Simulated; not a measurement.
# Ga3In2Br2O5, a composed functional: a self-consistent calculation at fixed positions

Program: an electronic-structure code (development build), plane waves with its own PAW datasets. The cell is a known structure type with other elements put in, at an estimated volume. It was generated, and needn't be a real material.

## Input

Lengths are in Å, energies in eV and positions fractional. Keys for the starting density, mixing and convergence are left out.

```yaml
crystal:
  lattice:
    - [0.0, 3.965336, 0.0]
    - [3.965336, 0.0, 0.0]
    - [1.982668, 1.982668, -11.668341]
  atoms:
    - { symbol: Ga, position: [0.5, 0.5, 0.0] }
    - { symbol: Ga, position: [0.3386, 0.3386, 0.3228] }
    - { symbol: Ga, position: [0.6614, 0.6614, 0.6772] }
    - { symbol: In, position: [0.0822, 0.0822, 0.8356] }
    - { symbol: In, position: [0.9178, 0.9178, 0.1644] }
    - { symbol: Br, position: [0.2053, 0.2053, 0.5894] }
    - { symbol: Br, position: [0.7947, 0.7947, 0.4106] }
    - { symbol: O, position: [0.594, 0.094, 0.812] }
    - { symbol: O, position: [0.094, 0.594, 0.812] }
    - { symbol: O, position: [0.406, 0.906, 0.188] }
    - { symbol: O, position: [0.906, 0.406, 0.188] }
    - { symbol: O, position: [0.0, 0.0, 0.0] }
kpoints:
  mp_grid: { grid: [5, 5, 2], shift: [0.0, 0.0, 0.0] }
magnetization:
  spin_polarized: false
scf:
  occupations: { method: fermi_dirac }
  lower_state_search: "off"
hamiltonian:
  pseudopotentials: { kind: paw }
  xc: { exchange: r2scan, correlation: pbesol }
basis:
  ecutwfc: 500
```

## Result

- Free energy: -31071.4074 eV per cell, -2589.2840 eV per atom (its zero depends on the PAW datasets)
- Energy extrapolated to zero smearing: -31071.3190 eV per cell
- Valence electrons: 109
- k-points at the start of the run: 18
- Spin: not polarised

Electrons near each atom are the smooth valence density's integral over a sphere (radii in Å: Ga 1.40, In 1.40, Br 1.40, O 0.95). The spheres may overlap, only waves up to 11 Å⁻¹ are summed, and the values aren't ionic charges.

| Atom | Electrons |
|---|---|
| Ga 1 | 11.38 |
| Ga 2 | 11.41 |
| Ga 3 | 11.41 |
| In 4 | 12.33 |
| In 5 | 12.33 |
| Br 6 | 6.11 |
| Br 7 | 6.11 |
| O 8 | 5.73 |
| O 9 | 5.73 |
| O 10 | 5.73 |
| O 11 | 5.73 |
| O 12 | 5.80 |

Long-wave Fourier components of the smooth valence density, as its integral over the cell times exp(-iG·r), in electrons:

| h k l | d, Å | Re | Im |
|---|---|---|---|
| 0 0 1 | 11.668 | 17.9 | 0.00 |
| 0 0 2 | 5.834 | -18.5 | 0.00 |
| 0 1 0 | 3.909 | 2.49 | 0.00 |
| 0 1 1 | 3.909 | 2.49 | 0.00 |
| 1 0 0 | 3.909 | 2.49 | 0.00 |
| 1 0 1 | 3.909 | 2.49 | 0.00 |
| 0 0 3 | 3.889 | -1.10 | 0.00 |
| 0 1 2 | 3.533 | 9.38 | 0.00 |
| 0 1 -1 | 3.533 | 9.38 | 0.00 |
| 1 0 2 | 3.533 | 9.38 | 0.00 |
| 1 0 -1 | 3.533 | 9.38 | 0.00 |
| 0 1 3 | 3.022 | -17.9 | 0.00 |
| 0 1 -2 | 3.022 | -17.9 | 0.00 |
| 1 0 3 | 3.022 | -17.9 | 0.00 |

This state isn't known to be the ground state.
